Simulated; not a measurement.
# Zn4Ru4Eu4, a composed functional: a self-consistent calculation at fixed positions

Program: an electronic-structure code (development build), plane waves with its own PAW datasets. The cell is a known structure type with other elements put in, at an estimated volume. It was generated, and needn't be a real material.

## Input

Lengths are in Å, energies in eV and positions fractional. Keys for the starting density, mixing and convergence are left out.

```yaml
crystal:
  lattice:
    - [6.958184, 0.0, 0.0]
    - [0.0, 4.1516, 0.0]
    - [0.0, 0.0, 8.095155]
  atoms:
    - { symbol: Zn, position: [0.1453, 0.25, 0.062] }
    - { symbol: Zn, position: [0.3547, 0.75, 0.562] }
    - { symbol: Zn, position: [0.6453, 0.25, 0.438] }
    - { symbol: Zn, position: [0.8547, 0.75, 0.938] }
    - { symbol: Ru, position: [0.26111, 0.25, 0.37497] }
    - { symbol: Ru, position: [0.23889, 0.75, 0.87497] }
    - { symbol: Ru, position: [0.76111, 0.25, 0.12503] }
    - { symbol: Ru, position: [0.73889, 0.75, 0.62503] }
    - { symbol: Eu, position: [0.03654, 0.25, 0.68344] }
    - { symbol: Eu, position: [0.46346, 0.75, 0.18344] }
    - { symbol: Eu, position: [0.53654, 0.25, 0.81656] }
    - { symbol: Eu, position: [0.96346, 0.75, 0.31656] }
kpoints:
  mp_grid: { grid: [3, 4, 3], shift: [0.0, 0.5, 0.0] }
magnetization:
  spin_polarized: false
scf:
  occupations: { method: fermi_dirac }
  lower_state_search: "off"
hamiltonian:
  pseudopotentials: { kind: paw }
  xc:
    exchange: { pbe: { weight: 1.0, kappa: 1.177, mu: 0.1037 } }
    correlation: pbe
basis:
  ecutwfc: 420
```

## Result

- Free energy: -70738.2266 eV per cell, -5894.8522 eV per atom (its zero depends on the PAW datasets)
- Energy extrapolated to zero smearing: -70736.6861 eV per cell
- Valence electrons: 180
- k-points at the start of the run: 8
- Spin: not polarised

Electrons near each atom are the smooth valence density's integral over a sphere (radii in Å: Zn 1.40, Ru 1.40, Eu 1.40). The spheres may overlap, only waves up to 11 Å⁻¹ are summed, and the values aren't ionic charges.

| Atom | Electrons |
|---|---|
| Zn 1 | 11.38 |
| Zn 2 | 11.38 |
| Zn 3 | 11.38 |
| Zn 4 | 11.38 |
| Ru 5 | 15.12 |
| Ru 6 | 15.12 |
| Ru 7 | 15.12 |
| Ru 8 | 15.12 |
| Eu 9 | 14.85 |
| Eu 10 | 14.85 |
| Eu 11 | 14.85 |
| Eu 12 | 14.85 |

Long-wave Fourier components of the smooth valence density, as its integral over the cell times exp(-iG·r), in electrons:

| h k l | d, Å | Re | Im |
|---|---|---|---|
| 1 0 1 | 5.277 | 4.75 | 0.00 |
| 1 0 -1 | 5.277 | 4.75 | 0.00 |
| 0 0 2 | 4.048 | -4.71 | 0.00 |
| 0 1 1 | 3.694 | -5.05 | 0.00 |
| 0 1 -1 | 3.694 | 5.05 | 0.00 |
| 1 0 2 | 3.499 | 16.1 | 0.00 |
| 1 0 -2 | 3.499 | -16.1 | 0.00 |
| 2 0 0 | 3.479 | -13.6 | 0.00 |
| 1 1 1 | 3.263 | 7.30 | 0.00 |
| 1 1 -1 | 3.263 | 7.30 | 0.00 |
| 1 -1 1 | 3.263 | -7.30 | 0.00 |
| 1 -1 -1 | 3.263 | -7.30 | 0.00 |
| 2 0 1 | 3.196 | 7.59 | 0.00 |
| 2 0 -1 | 3.196 | -7.59 | 0.00 |

This state isn't known to be the ground state.
